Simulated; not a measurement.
# In10Ti4, a composed functional: a self-consistent calculation at fixed positions

Program: an electronic-structure code (development build), plane waves with its own PAW datasets. The cell is strained, with displaced atoms. It was generated, and needn't be a real material.

## Input

Lengths are in Å, energies in eV and positions fractional. Keys for the starting density, mixing and convergence are left out.

```yaml
crystal:
  lattice:
    - [10.0079, 0.055333, 0.030399]
    - [0.055333, 10.00169, -0.024879]
    - [0.009109, -0.007455, 2.992886]
  atoms:
    - { symbol: In, position: [0.010757, 0.507342, 0.02033] }
    - { symbol: In, position: [0.497536, 0.004645, 0.983997] }
    - { symbol: Ti, position: [0.193746, 0.663858, 0.533611] }
    - { symbol: Ti, position: [0.335302, 0.180771, 0.481967] }
    - { symbol: Ti, position: [0.808025, 0.332991, 0.473916] }
    - { symbol: Ti, position: [0.678143, 0.804998, 0.559905] }
    - { symbol: In, position: [0.098262, 0.220235, 0.010117] }
    - { symbol: In, position: [0.767936, 0.038587, 0.987021] }
    - { symbol: In, position: [0.908586, 0.773058, 0.045802] }
    - { symbol: In, position: [0.18958, 0.942038, 0.049682] }
    - { symbol: In, position: [0.551334, 0.299866, 0.038711] }
    - { symbol: In, position: [0.304111, 0.437941, 0.019074] }
    - { symbol: In, position: [0.412581, 0.692439, 0.021628] }
    - { symbol: In, position: [0.702466, 0.555405, 0.078133] }
kpoints:
  mp_grid: { grid: [2, 2, 6], shift: [0.5, 0.5, 0.0] }
magnetization:
  spin_polarized: false
scf:
  occupations: { method: fermi_dirac }
  lower_state_search: "off"
hamiltonian:
  pseudopotentials: { kind: paw }
  xc: { exchange: pbe, correlation: pbe }
basis:
  ecutwfc: 420
```

## Result

- Free energy: -65976.9893 eV per cell, -4712.6421 eV per atom (its zero depends on the PAW datasets)
- Energy extrapolated to zero smearing: -65976.8291 eV per cell
- Valence electrons: 178
- k-points at the start of the run: 12
- Spin: not polarised

Electrons near each atom are the smooth valence density's integral over a sphere (radii in Å: In 1.40, Ti 1.40). The spheres may overlap, only waves up to 11 Å⁻¹ are summed, and the values aren't ionic charges.

| Atom | Electrons |
|---|---|
| In 1 | 11.66 |
| In 2 | 11.67 |
| Ti 3 | 10.92 |
| Ti 4 | 10.93 |
| Ti 5 | 10.70 |
| Ti 6 | 10.87 |
| In 7 | 11.57 |
| In 8 | 11.55 |
| In 9 | 11.62 |
| In 10 | 11.48 |
| In 11 | 11.64 |
| In 12 | 11.69 |
| In 13 | 11.65 |
| In 14 | 11.65 |

Long-wave Fourier components of the smooth valence density, as its integral over the cell times exp(-iG·r), in electrons:

| h k l | d, Å | Re | Im |
|---|---|---|---|
| 1 0 0 | 10.007 | -6.38 | -2.60 |
| 0 1 0 | 10.001 | -6.45 | 1.32 |
| 1 1 0 | 7.114 | -13.9 | 6.04 |
| 1 -1 0 | 7.035 | -3.71 | -2.72 |
| 2 0 0 | 5.004 | -18.5 | -1.46 |
| 0 2 0 | 5.001 | -6.21 | -1.94 |
| 2 1 0 | 4.495 | -0.46 | -7.74 |
| 1 2 0 | 4.493 | -11.9 | 3.33 |
| 2 -1 0 | 4.455 | -0.88 | 0.17 |
| 1 -2 0 | 4.454 | 13.1 | -0.11 |
| 2 2 0 | 3.557 | -6.32 | -5.24 |
| 2 -2 0 | 3.518 | -8.20 | -4.64 |
| 3 0 0 | 3.336 | -2.71 | -10.2 |
| 0 3 0 | 3.334 | 10.0 | 0.83 |

This state isn't known to be the ground state.
